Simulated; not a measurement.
# Ca4C6Li2H2, a composed functional: a self-consistent calculation at fixed positions

Program: an electronic-structure code (development build), plane waves with its own PAW datasets. The cell is strained, with displaced atoms. It was generated, and needn't be a real material.

## Input

Lengths are in Å, energies in eV and positions fractional. Keys for the starting density, mixing and convergence are left out.

```yaml
crystal:
  lattice:
    - [6.667384, 0.059916, 0.133259]
    - [0.059916, 6.669398, -0.077891]
    - [0.073269, -0.042827, 3.810187]
  atoms:
    - { symbol: Ca, position: [0.204424, 0.651742, 0.49104] }
    - { symbol: Ca, position: [0.315448, 0.195978, 0.540513] }
    - { symbol: Ca, position: [0.824677, 0.324274, 0.481877] }
    - { symbol: Ca, position: [0.682356, 0.808329, 0.479236] }
    - { symbol: C, position: [0.638839, 0.150943, 0.98864] }
    - { symbol: C, position: [0.852863, 0.624895, 0.996587] }
    - { symbol: C, position: [0.344328, 0.855785, 0.015309] }
    - { symbol: C, position: [0.101548, 0.340369, 0.956197] }
    - { symbol: C, position: [0.033819, 0.49971, 0.011302] }
    - { symbol: C, position: [0.511777, 0.026943, 0.014398] }
    - { symbol: Li, position: [0.01126, 0.013184, 0.978937] }
    - { symbol: Li, position: [0.481284, 0.517422, 0.034954] }
    - { symbol: H, position: [0.001378, 0.999706, 0.531597] }
    - { symbol: H, position: [0.501768, 0.539839, 0.480302] }
kpoints:
  mp_grid: { grid: [3, 3, 5], shift: [0.5, 0.0, 0.0] }
magnetization:
  spin_polarized: false
scf:
  occupations: { method: cold, width: 0.0539 }
  lower_state_search: "off"
hamiltonian:
  pseudopotentials: { kind: paw }
  xc: { exchange: rpbe, correlation: lda }
basis:
  ecutwfc: 420
```

## Result

- Free energy: -9362.4516 eV per cell, -668.7465 eV per atom (its zero depends on the PAW datasets)
- Energy extrapolated to zero smearing: -9362.4516 eV per cell
- Valence electrons: 72
- k-points at the start of the run: 23
- Spin: not polarised

Electrons near each atom are the smooth valence density's integral over a sphere (radii in Å: Ca 1.40, C 1.06, Li 1.40, H 0.66). The spheres may overlap, only waves up to 11 Å⁻¹ are summed, and the values aren't ionic charges.

| Atom | Electrons |
|---|---|
| Ca 1 | 8.68 |
| Ca 2 | 8.64 |
| Ca 3 | 8.59 |
| Ca 4 | 8.58 |
| C 5 | 4.50 |
| C 6 | 3.96 |
| C 7 | 3.74 |
| C 8 | 4.69 |
| C 9 | 4.96 |
| C 10 | 4.62 |
| Li 11 | 2.92 |
| Li 12 | 2.91 |
| H 13 | 0.71 |
| H 14 | 0.74 |

Long-wave Fourier components of the smooth valence density, as its integral over the cell times exp(-iG·r), in electrons:

| h k l | d, Å | Re | Im |
|---|---|---|---|
| 0 1 0 | 6.667 | -3.00 | -1.47 |
| 1 0 0 | 6.663 | 0.08 | -1.09 |
| 1 1 0 | 4.757 | -10.2 | -1.04 |
| 1 -1 0 | 4.670 | -9.59 | 3.24 |
| 0 0 1 | 3.807 | -6.32 | -0.06 |
| 1 0 1 | 3.363 | 3.40 | 1.14 |
| 0 1 -1 | 3.340 | -0.94 | -1.88 |
| 0 2 0 | 3.334 | -7.55 | -2.84 |
| 2 0 0 | 3.331 | -8.27 | 0.08 |
| 0 1 1 | 3.273 | 4.88 | 0.50 |
| 1 0 -1 | 3.251 | -1.47 | -0.92 |
| 1 -1 1 | 3.017 | -2.87 | -0.13 |
| 1 2 0 | 3.004 | -7.06 | 1.07 |
| 2 1 0 | 3.002 | 7.84 | -3.31 |

This state isn't known to be the ground state.
